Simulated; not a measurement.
# RbH, r2SCAN: a self-consistent calculation at fixed positions

Program: an electronic-structure code (development build), plane waves with its own PAW datasets. The cell matches entry 9008709 of the Crystallography Open Database, at 1.029 times its volume per atom.

## Input

Lengths are in Å, energies in eV and positions fractional. Keys for the starting density, mixing and convergence are left out.

```yaml
crystal:
  lattice:
    - [0.0, 3.047717, 3.047717]
    - [3.047717, 0.0, 3.047717]
    - [3.047717, 3.047717, 0.0]
  atoms:
    - { symbol: Rb, position: [0.0, 0.0, 0.0] }
    - { symbol: H, position: [0.5, 0.5, 0.5] }
kpoints:
  mp_grid: { grid: [5, 5, 5], shift: [0.0, 0.0, 0.0] }
magnetization:
  spin_polarized: false
scf:
  occupations: { method: fermi_dirac }
  lower_state_search: "off"
hamiltonian:
  pseudopotentials: { kind: paw }
  xc: r2scan
basis:
  ecutwfc: 500
```

## Result

- Free energy: -3294.4521 eV per cell, -1647.2260 eV per atom (its zero depends on the PAW datasets)
- Energy extrapolated to zero smearing: -3294.4521 eV per cell
- Valence electrons: 10
- k-points at the start of the run: 10
- Spin: not polarised

Electrons near each atom are the smooth valence density's integral over a sphere (radii in Å: Rb 1.40, H 0.66). The spheres may overlap, only waves up to 11 Å⁻¹ are summed, and the values aren't ionic charges.

| Atom | Electrons |
|---|---|
| Rb 1 | 7.45 |
| H 2 | 0.60 |

Long-wave Fourier components of the smooth valence density, as its integral over the cell times exp(-iG·r), in electrons:

| h k l | d, Å | Re | Im |
|---|---|---|---|
| 0 0 1 | 3.519 | 4.02 | 0.00 |
| 0 1 0 | 3.519 | 4.02 | 0.00 |
| 1 0 0 | 3.519 | 4.02 | 0.00 |
| 1 1 1 | 3.519 | 4.02 | 0.00 |
| 0 1 1 | 3.048 | 5.16 | 0.00 |
| 1 0 1 | 3.048 | 5.16 | 0.00 |
| 1 1 0 | 3.048 | 5.16 | 0.00 |
| 0 1 -1 | 2.155 | 2.77 | 0.00 |
| 1 0 -1 | 2.155 | 2.77 | 0.00 |
| 1 1 2 | 2.155 | 2.77 | 0.00 |
| 1 2 1 | 2.155 | 2.77 | 0.00 |
| 1 -1 0 | 2.155 | 2.77 | 0.00 |
| 2 1 1 | 2.155 | 2.77 | 0.00 |
| 1 1 -1 | 1.838 | 1.02 | 0.00 |

This state isn't known to be the ground state.
